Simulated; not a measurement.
# S2TlCo2, HSE06: a self-consistent calculation at fixed positions

Program: an electronic-structure code (development build), plane waves with its own PAW datasets. The cell matches entry 1524706 of the Crystallography Open Database, at 0.978 times its volume per atom.

## Input

Lengths are in Å, energies in eV and positions fractional. Keys for the starting density, mixing and convergence are left out.

```yaml
crystal:
  lattice:
    - [0.0, 3.713063, 0.0]
    - [3.713063, 0.0, 0.0]
    - [1.856532, 1.856532, -6.429624]
  atoms:
    - { symbol: S, position: [0.3474, 0.3474, 0.3052] }
    - { symbol: S, position: [0.6526, 0.6526, 0.6948] }
    - { symbol: Tl, position: [0.0, 0.0, 0.0] }
    - { symbol: Co, position: [0.75, 0.25, 0.5] }
    - { symbol: Co, position: [0.25, 0.75, 0.5] }
kpoints:
  mp_grid: { grid: [3, 3, 2], shift: [0, 0, 0] }
magnetization:
  spin_polarized: false
scf:
  occupations: { method: fermi_dirac, width: 0.0706 }
hamiltonian:
  pseudopotentials: { kind: paw }
  xc: hse06
basis:
  ecutwfc: 420
```

## Result

The hybrid ran on the mesh above. Its free energy and density were then corrected to a 5×5×3 mesh, by adding the change that a PBE run showed between the two meshes.

- Free energy: -23500.9260 eV per cell, -4700.1852 eV per atom (its zero depends on the PAW datasets)
- Valence electrons: 59
- k-points at the start of the run: 8
- Spin: not polarised

Electrons near each atom are the smooth valence density's integral over a sphere (radii in Å: S 1.32, Tl 1.40, Co 1.39). The spheres may overlap, only waves up to 11 Å⁻¹ are summed, and the values aren't ionic charges.

| Atom | Electrons |
|---|---|
| S 1 | 5.56 |
| S 2 | 5.56 |
| Tl 3 | 11.16 |
| Co 4 | 17.16 |
| Co 5 | 17.16 |

Long-wave Fourier components of the smooth valence density, as its integral over the cell times exp(-iG·r), in electrons:

| h k l | d, Å | Re | Im |
|---|---|---|---|
| 0 0 1 | 6.430 | -23.9 | 0.00 |
| 0 1 0 | 3.567 | 4.25 | 0.00 |
| 0 1 1 | 3.567 | 4.26 | 0.00 |
| 1 0 0 | 3.567 | 4.25 | 0.00 |
| 1 0 1 | 3.567 | 4.26 | 0.00 |
| 0 0 2 | 3.215 | 29.0 | 0.00 |
| 0 1 2 | 2.807 | 10.8 | 0.00 |
| 0 1 -1 | 2.807 | 10.7 | 0.00 |
| 1 0 2 | 2.807 | 10.8 | 0.00 |
| 1 0 -1 | 2.807 | 10.7 | 0.00 |
| 1 1 1 | 2.626 | -13.5 | 0.00 |
| 1 -1 0 | 2.626 | -13.5 | 0.00 |
| 1 1 0 | 2.431 | 26.6 | 0.00 |
| 1 1 2 | 2.431 | 26.6 | 0.00 |

This state isn't known to be the ground state.
